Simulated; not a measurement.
# SnTl2Cl6, PBE: a self-consistent calculation at fixed positions

Program: an electronic-structure code (development build), plane waves with its own PAW datasets. The cell matches entry 1010177 of the Crystallography Open Database, at 0.990 times its volume per atom.

## Input

Lengths are in Å, energies in eV and positions fractional. Keys for the starting density, mixing and convergence are left out.

```yaml
crystal:
  lattice:
    - [0.0, 4.967689, 4.967689]
    - [4.967689, 0.0, 4.967689]
    - [4.967689, 4.967689, 0.0]
  atoms:
    - { symbol: Sn, position: [0.0, 0.0, 0.0] }
    - { symbol: Tl, position: [0.25, 0.25, 0.25] }
    - { symbol: Tl, position: [0.75, 0.75, 0.75] }
    - { symbol: Cl, position: [0.76, 0.24, 0.24] }
    - { symbol: Cl, position: [0.24, 0.76, 0.24] }
    - { symbol: Cl, position: [0.24, 0.76, 0.76] }
    - { symbol: Cl, position: [0.76, 0.24, 0.76] }
    - { symbol: Cl, position: [0.24, 0.24, 0.76] }
    - { symbol: Cl, position: [0.76, 0.76, 0.24] }
kpoints:
  mp_grid: { grid: [3, 3, 3], shift: [0.0, 0.0, 0.0] }
magnetization:
  spin_polarized: false
scf:
  occupations: { method: fermi_dirac }
  lower_state_search: "off"
hamiltonian:
  pseudopotentials: { kind: paw }
  xc: pbe
basis:
  ecutwfc: 420
```

## Result

- Free energy: -35398.4761 eV per cell, -3933.1640 eV per atom (its zero depends on the PAW datasets)
- Energy extrapolated to zero smearing: -35398.4761 eV per cell
- Valence electrons: 82
- k-points at the start of the run: 4
- Spin: not polarised

Electrons near each atom are the smooth valence density's integral over a sphere (radii in Å: Sn 1.40, Tl 1.40, Cl 1.28). The spheres may overlap, only waves up to 11 Å⁻¹ are summed, and the values aren't ionic charges.

| Atom | Electrons |
|---|---|
| Sn 1 | 12.48 |
| Tl 2 | 11.08 |
| Tl 3 | 11.08 |
| Cl 4 | 6.24 |
| Cl 5 | 6.24 |
| Cl 6 | 6.24 |
| Cl 7 | 6.24 |
| Cl 8 | 6.24 |
| Cl 9 | 6.24 |

Long-wave Fourier components of the smooth valence density, as its integral over the cell times exp(-iG·r), in electrons:

| h k l | d, Å | Re | Im |
|---|---|---|---|
| 0 0 1 | 5.736 | 13.7 | 0.00 |
| 0 1 0 | 5.736 | 13.7 | 0.00 |
| 1 0 0 | 5.736 | 13.7 | 0.00 |
| 1 1 1 | 5.736 | 13.7 | 0.00 |
| 0 1 1 | 4.968 | 2.10 | 0.00 |
| 1 0 1 | 4.968 | 2.10 | 0.00 |
| 1 1 0 | 4.968 | 2.10 | 0.00 |
| 0 1 -1 | 3.513 | 16.5 | 0.00 |
| 1 0 -1 | 3.513 | 16.5 | 0.00 |
| 1 1 2 | 3.513 | 16.5 | 0.00 |
| 1 2 1 | 3.513 | 16.5 | 0.00 |
| 1 -1 0 | 3.513 | 16.5 | 0.00 |
| 2 1 1 | 3.513 | 16.5 | 0.00 |
| 0 1 2 | 2.996 | 7.59 | 0.00 |

This state isn't known to be the ground state.
